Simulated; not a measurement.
# H3MgK, PBE: a self-consistent calculation at fixed positions

Program: an electronic-structure code (development build), plane waves with its own PAW datasets. The cell is strained, with displaced atoms. It was generated, and needn't be a real material.

## Input

Lengths are in Å, energies in eV and positions fractional. Keys for the starting density, mixing and convergence are left out.

```yaml
crystal:
  lattice:
    - [4.218634, 0.072724, -0.057964]
    - [0.072724, 4.121666, 0.079515]
    - [-0.057964, 0.079515, 3.979786]
  atoms:
    - { symbol: H, position: [0.011567, 0.484286, 0.507028] }
    - { symbol: H, position: [0.507824, 0.025441, 0.509771] }
    - { symbol: H, position: [0.530678, 0.511775, 0.00533] }
    - { symbol: Mg, position: [0.517031, 0.494023, 0.478072] }
    - { symbol: K, position: [0.973246, 0.984522, 0.001577] }
kpoints:
  mp_grid: { grid: [4, 5, 5], shift: [0.0, 0.5, 0.5] }
magnetization:
  spin_polarized: false
scf:
  occupations: { method: fermi_dirac }
  lower_state_search: "off"
hamiltonian:
  pseudopotentials: { kind: paw }
  xc: pbe
basis:
  ecutwfc: 420
```

## Result

- Free energy: -3510.3495 eV per cell, -702.0699 eV per atom (its zero depends on the PAW datasets)
- Energy extrapolated to zero smearing: -3510.3495 eV per cell
- Valence electrons: 22
- k-points at the start of the run: 51
- Spin: not polarised

Electrons near each atom are the smooth valence density's integral over a sphere (radii in Å: H 0.66, Mg 1.40, K 1.40). The spheres may overlap, only waves up to 11 Å⁻¹ are summed, and the values aren't ionic charges.

| Atom | Electrons |
|---|---|
| H 1 | 0.64 |
| H 2 | 0.65 |
| H 3 | 0.67 |
| Mg 4 | 8.94 |
| K 5 | 7.85 |

Long-wave Fourier components of the smooth valence density, as its integral over the cell times exp(-iG·r), in electrons:

| h k l | d, Å | Re | Im |
|---|---|---|---|
| 1 0 0 | 4.215 | -2.57 | 2.11 |
| 0 1 0 | 4.117 | -2.59 | 0.13 |
| 0 0 1 | 3.976 | -2.50 | -1.09 |
| 1 1 0 | 2.999 | 11.1 | 0.78 |
| 1 0 -1 | 2.936 | 10.9 | -0.68 |
| 0 1 1 | 2.919 | 11.0 | 1.98 |
| 1 -1 0 | 2.894 | 11.0 | -0.73 |
| 1 0 1 | 2.851 | 10.9 | 1.16 |
| 0 1 -1 | 2.805 | 10.8 | 0.04 |
| 1 1 1 | 2.404 | -0.66 | 0.17 |
| 1 -1 -1 | 2.396 | -0.28 | 2.10 |
| 1 1 -1 | 2.385 | -0.56 | 2.17 |
| 1 -1 1 | 2.288 | -0.77 | 0.09 |
| 2 0 0 | 2.108 | 10.4 | -0.54 |

This state isn't known to be the ground state.
